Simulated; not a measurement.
# AgY, r2SCAN: a self-consistent calculation at fixed positions

Program: an electronic-structure code (development build), plane waves with its own PAW datasets. The cell is strained, with displaced atoms. It was generated, and needn't be a real material.

## Input

Lengths are in Å, energies in eV and positions fractional. Keys for the starting density, mixing and convergence are left out.

```yaml
crystal:
  lattice:
    - [3.677836, 0.021631, 0.042229]
    - [0.021631, 3.66288, -0.010305]
    - [0.042229, -0.010305, 3.683072]
  atoms:
    - { symbol: Ag, position: [0.059213, 0.015742, 0.020297] }
    - { symbol: "Y", position: [0.543392, 0.475744, 0.505831] }
kpoints:
  mp_grid: { grid: [5, 5, 5], shift: [0.5, 0.5, 0.5] }
magnetization:
  spin_polarized: false
scf:
  occupations: { method: methfessel_paxton, width: 0.073 }
  lower_state_search: "off"
hamiltonian:
  pseudopotentials: { kind: paw }
  xc: r2scan
basis:
  ecutwfc: 500
```

## Result

- Free energy: -11464.2083 eV per cell, -5732.1042 eV per atom (its zero depends on the PAW datasets)
- Energy extrapolated to zero smearing: -11464.2081 eV per cell
- Valence electrons: 30
- k-points at the start of the run: 63
- Spin: not polarised

Electrons near each atom are the smooth valence density's integral over a sphere (radii in Å: Ag 1.40, Y 1.40). The spheres may overlap, only waves up to 11 Å⁻¹ are summed, and the values aren't ionic charges.

| Atom | Electrons |
|---|---|
| Ag 1 | 18.13 |
| Y 2 | 8.76 |

Long-wave Fourier components of the smooth valence density, as the integral over the cell of the density times exp(-iG·r), in electrons:

| h k l | d, Å | Re | Im |
|---|---|---|---|
| 0 0 1 | 3.682 | 7.91 | -1.60 |
| 1 0 0 | 3.677 | 7.27 | -3.52 |
| 0 1 0 | 3.663 | 8.03 | -2.40 |
| 1 0 1 | 2.632 | 14.1 | -6.77 |
| 1 1 0 | 2.611 | 14.3 | -5.63 |
| 0 1 -1 | 2.604 | 15.5 | 1.13 |
| 0 1 1 | 2.589 | 15.2 | -2.02 |
| 1 -1 0 | 2.580 | 14.6 | -4.77 |
| 1 0 -1 | 2.572 | 14.9 | -3.69 |
| 1 1 1 | 2.142 | 4.18 | -4.57 |
| 1 -1 1 | 2.133 | 5.33 | -2.04 |
| 1 1 -1 | 2.118 | 5.15 | -2.73 |
| 1 -1 -1 | 2.093 | 5.74 | -0.07 |
| 0 0 2 | 1.841 | 9.48 | -2.04 |

This state isn't known to be the ground state.
